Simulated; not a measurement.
# IrSi3La, r2SCAN +U with spin-orbit coupling: a self-consistent calculation at fixed positions

Program: an electronic-structure code (development build), plane waves with its own PAW datasets. The cell is strained, with displaced atoms. It was generated, and needn't be a real material.

## Input

Lengths are in Å, energies in eV and positions fractional. Keys for the starting density, mixing and convergence are left out.

```yaml
crystal:
  lattice:
    - [-0.029315, 4.305024, -0.051824]
    - [4.273951, -0.029315, 0.07127]
    - [2.040446, 2.197388, -4.935023]
  atoms:
    - { symbol: Ir, position: [0.042653, 0.014339, 0.949888] }
    - { symbol: Si, position: [0.759264, 0.711806, 0.468882] }
    - { symbol: Si, position: [0.633109, 0.075197, 0.777667] }
    - { symbol: Si, position: [0.153893, 0.657228, 0.728198] }
    - { symbol: La, position: [0.408073, 0.371584, 0.296424] }
kpoints:
  mp_grid: { grid: [5, 5, 4], shift: [0.0, 0.0, 0.0] }
magnetization:
  noncollinear: true
  spin_orbit: true
scf:
  occupations: { method: fermi_dirac, width: 0.1131 }
hamiltonian:
  pseudopotentials: { kind: paw_fr }
  xc: r2scan
  hubbard:
    projectors: all-electron-ortho-atomic
    sites: [{ species: Ir, l: d, u_eff: 3.37 }]
basis:
  ecutwfc: 500
```

## Result

- Free energy: -20092.2618 eV per cell, -4018.4524 eV per atom (its zero depends on the PAW datasets)
- Energy extrapolated to zero smearing: -20092.2310 eV per cell
- Valence electrons: 40
- k-points at the start of the run: 51
- Spin: spinor wavefunctions, with every site's spin moment under 0.01 μB

Electrons near each atom are the smooth valence density's integral over a sphere (radii in Å: Ir 1.40, Si 1.40, La 1.40). The spheres may overlap, only waves up to 11 Å⁻¹ are summed, and the values aren't ionic charges.

| Atom | Electrons |
|---|---|
| Ir 1 | 16.51 |
| Si 2 | 3.56 |
| Si 3 | 3.74 |
| Si 4 | 3.76 |
| La 5 | 8.29 |

Eigenvalues of the Hubbard occupation matrices (spin and orbital together):

- Ir 1 5d: 0.76 0.76 0.81 0.81 0.82 0.82 0.87 0.87 0.88 0.88

Long-wave Fourier components of the smooth valence density, as its integral over the cell times exp(-iG·r), in electrons:

| h k l | d, Å | Re | Im |
|---|---|---|---|
| 0 0 1 | 4.942 | 8.72 | 1.80 |
| 1 0 1 | 3.981 | 11.0 | 4.63 |
| 0 1 0 | 3.969 | 8.58 | -2.76 |
| 1 0 0 | 3.912 | 7.04 | -4.73 |
| 0 1 1 | 3.875 | 9.80 | 6.35 |
| 1 -1 0 | 3.052 | 12.9 | -2.70 |
| 1 1 1 | 3.012 | 12.4 | -1.67 |
| 0 1 -1 | 2.651 | 11.3 | -5.99 |
| 1 0 2 | 2.647 | 10.7 | 3.60 |
| 1 -1 1 | 2.645 | 6.14 | -2.68 |
| 1 0 -1 | 2.587 | 8.99 | -7.02 |
| 1 1 0 | 2.580 | 7.92 | 0.92 |
| 0 1 2 | 2.568 | 9.66 | 5.59 |
| 1 1 2 | 2.564 | 5.45 | -1.21 |

This state isn't known to be the ground state.
